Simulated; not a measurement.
# TeF, r2SCAN: a self-consistent calculation at fixed positions

Program: an electronic-structure code (development build), plane waves with its own PAW datasets. The system is an isolated atom, molecule or cluster in a periodic box.

## Input

Lengths are in Å, energies in eV and positions fractional. Keys for the starting density, mixing and convergence are left out.

```yaml
crystal:
  lattice:
    - [8.826987, 0.0, 0.0]
    - [0.0, 8.826987, 0.0]
    - [0.0, 0.0, 8.826987]
  atoms:
    - { symbol: Te, position: [0.5, 0.5, 0.409863431], spin: 1.0 }
    - { symbol: F, position: [0.5, 0.5, 0.590136569] }
kpoints:
  mp_grid: { grid: [1, 1, 1], shift: [0.0, 0.0, 0.0] }
magnetization:
  spin_polarized: true
scf:
  occupations: { method: fermi_dirac, width: 0.0254 }
hamiltonian:
  pseudopotentials: { kind: paw }
  xc: r2scan
basis:
  ecutwfc: 500
```

## Result

- Free energy: -7800.0615 eV per cell, -3900.0307 eV per atom (its zero depends on the PAW datasets)
- Energy extrapolated to zero smearing: -7800.0615 eV per cell
- Valence electrons: 23
- k-points at the start of the run: 1 (the crystal's symmetry wasn't imposed)
- Spin: collinear
- Total spin moment of the cell: about 1.0 μB

Electrons near each atom are the smooth valence density's integral over a sphere (radii in Å: Te 1.40, F 0.96). The spheres may overlap, only waves up to 11 Å⁻¹ are summed, and the values aren't ionic charges. The spin moments are the program's own, from other spheres that don't overlap.

| Atom | Electrons | Spin moment, μB |
|---|---|---|
| Te 1 | 15.20 | 0.05 |
| F 2 | 7.04 | 0.08 |

Long-wave Fourier components of the smooth valence density, as its integral over the cell times exp(-iG·r), in electrons:

| h k l | d, Å | Re | Im |
|---|---|---|---|
| 0 0 1 | 8.827 | -18.2 | -4.37 |
| 0 1 0 | 8.827 | -21.6 | 0.00 |
| 1 0 0 | 8.827 | -21.6 | 0.00 |
| 0 1 1 | 6.242 | 17.2 | 3.87 |
| 0 1 -1 | 6.242 | 17.2 | -3.87 |
| 1 0 1 | 6.242 | 17.2 | 3.87 |
| 1 0 -1 | 6.242 | 17.2 | -3.87 |
| 1 1 0 | 6.242 | 20.1 | 0.00 |
| 1 -1 0 | 6.242 | 20.5 | 0.00 |
| 1 1 1 | 5.096 | -16.1 | -3.37 |
| 1 1 -1 | 5.096 | -16.1 | 3.37 |
| 1 -1 1 | 5.096 | -16.3 | -3.54 |
| 1 -1 -1 | 5.096 | -16.3 | 3.54 |
| 0 0 2 | 4.413 | 7.60 | 5.59 |

This state isn't known to be the ground state.
